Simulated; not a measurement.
# MnLa, HSE06: a self-consistent calculation at fixed positions

Program: an electronic-structure code (development build), plane waves with its own PAW datasets. The cell is a known structure type with other elements put in, at an estimated volume. It was generated, and needn't be a real material.

## Input

Lengths are in Å, energies in eV and positions fractional. Keys for the starting density, mixing and convergence are left out.

```yaml
crystal:
  lattice:
    - [0.0, 2.83165, 2.83165]
    - [2.83165, 0.0, 2.83165]
    - [2.83165, 2.83165, 0.0]
  atoms:
    - { symbol: Mn, position: [0.5, 0.5, 0.5] }
    - { symbol: La, position: [0.0, 0.0, 0.0] }
kpoints:
  mp_grid: { grid: [3, 3, 3], shift: [0, 0, 0] }
magnetization:
  spin_polarized: false
scf:
  occupations: { method: fermi_dirac, width: 0.0155 }
hamiltonian:
  pseudopotentials: { kind: paw }
  xc: hse06
basis:
  ecutwfc: 420
```

## Result

The hybrid ran on the mesh above. Its free energy and density were then corrected to a 6×6×6 mesh, by adding the change that a PBE run showed between the two meshes.

- Free energy: -10148.0869 eV per cell, -5074.0435 eV per atom (its zero depends on the PAW datasets)
- Valence electrons: 26
- k-points at the start of the run: 4
- Spin: not polarised

Electrons near each atom are the smooth valence density's integral over a sphere (radii in Å: Mn 1.40, La 1.40). The spheres may overlap, only waves up to 11 Å⁻¹ are summed, and the values aren't ionic charges.

| Atom | Electrons |
|---|---|
| Mn 1 | 14.49 |
| La 2 | 8.40 |

Long-wave Fourier components of the smooth valence density, as its integral over the cell times exp(-iG·r), in electrons:

| h k l | d, Å | Re | Im |
|---|---|---|---|
| 0 0 1 | 3.270 | -6.37 | 0.00 |
| 0 1 0 | 3.270 | -6.37 | 0.00 |
| 1 0 0 | 3.270 | -6.37 | 0.00 |
| 1 1 1 | 3.270 | -6.37 | 0.00 |
| 0 1 1 | 2.832 | 13.6 | 0.00 |
| 1 0 1 | 2.832 | 13.6 | 0.00 |
| 1 1 0 | 2.832 | 13.6 | 0.00 |
| 0 1 -1 | 2.002 | 8.92 | 0.00 |
| 1 0 -1 | 2.002 | 8.92 | 0.00 |
| 1 1 2 | 2.002 | 8.92 | 0.00 |
| 1 2 1 | 2.002 | 8.92 | 0.00 |
| 1 -1 0 | 2.002 | 8.92 | 0.00 |
| 2 1 1 | 2.002 | 8.92 | 0.00 |
| 0 1 2 | 1.708 | -5.70 | 0.00 |

A later search on this cell and these settings reached a state 72 meV per atom lower, so the state above isn't the ground state.
